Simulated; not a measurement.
# F6Lu2Ge2, r2SCAN: a self-consistent calculation at fixed positions

Program: an electronic-structure code (development build), plane waves with its own PAW datasets. The cell is a known structure type with other elements put in, then strained and with its atoms displaced. It was generated, and needn't be a real material.

## Input

Lengths are in Å, energies in eV and positions fractional. Keys for the starting density, mixing and convergence are left out.

```yaml
crystal:
  lattice:
    - [5.726539, -0.021999, -0.016513]
    - [-2.882321, 4.953733, -0.006356]
    - [-2.886147, 1.641691, 5.735868]
  atoms:
    - { symbol: F, position: [0.928699, 0.740288, 0.709622] }
    - { symbol: F, position: [0.299795, 0.484103, 0.737791] }
    - { symbol: F, position: [0.534472, 0.065503, 0.778671] }
    - { symbol: F, position: [0.070982, 0.344543, 0.223628] }
    - { symbol: F, position: [0.728154, 0.553959, 0.220906] }
    - { symbol: F, position: [0.427883, 0.880302, 0.251274] }
    - { symbol: Lu, position: [0.307893, 0.713937, 0.971207] }
    - { symbol: Lu, position: [0.68185, 0.309991, 0.027718] }
    - { symbol: Ge, position: [0.093728, 0.974827, 0.218065] }
    - { symbol: Ge, position: [0.921957, 0.055939, 0.803616] }
kpoints:
  mp_grid: { grid: [4, 4, 3], shift: [0.5, 0.0, 0.0] }
magnetization:
  spin_polarized: false
scf:
  occupations: { method: gaussian, width: 0.0207 }
  lower_state_search: "off"
hamiltonian:
  pseudopotentials: { kind: paw }
  xc: r2scan
basis:
  ecutwfc: 500
```

## Result

- Free energy: -42957.3728 eV per cell, -4295.7373 eV per atom (its zero depends on the PAW datasets)
- Energy extrapolated to zero smearing: -42957.3719 eV per cell
- Valence electrons: 120
- k-points at the start of the run: 24
- Spin: not polarised

Electrons near each atom are the smooth valence density's integral over a sphere (radii in Å: F 0.96, Lu 1.40, Ge 1.40). The spheres may overlap, only waves up to 11 Å⁻¹ are summed, and the values aren't ionic charges.

| Atom | Electrons |
|---|---|
| F 1 | 6.73 |
| F 2 | 6.68 |
| F 3 | 6.82 |
| F 4 | 6.82 |
| F 5 | 6.73 |
| F 6 | 6.76 |
| Lu 7 | 23.13 |
| Lu 8 | 23.04 |
| Ge 9 | 12.85 |
| Ge 10 | 12.86 |

Long-wave Fourier components of the smooth valence density, as its integral over the cell times exp(-iG·r), in electrons:

| h k l | d, Å | Re | Im |
|---|---|---|---|
| 0 0 1 | 5.732 | 50.6 | -0.38 |
| 1 -1 -1 | 4.779 | -11.1 | -2.47 |
| 0 1 0 | 4.758 | 4.52 | 3.12 |
| 1 0 0 | 4.737 | 0.84 | -2.73 |
| 1 -1 0 | 4.300 | -20.0 | -1.34 |
| 1 0 -1 | 4.297 | -9.68 | 1.85 |
| 0 1 1 | 4.274 | -9.06 | 0.70 |
| 1 -1 -2 | 3.255 | -16.2 | -0.45 |
| 0 1 -1 | 3.253 | -2.51 | -5.30 |
| 1 0 1 | 3.230 | -11.9 | -0.49 |
| 0 0 2 | 2.866 | -14.3 | -2.80 |
| 1 -2 -1 | 2.866 | 33.6 | 11.3 |
| 2 -1 -1 | 2.863 | 35.1 | 6.28 |
| 1 1 0 | 2.846 | 37.7 | -3.98 |

This state isn't known to be the ground state.
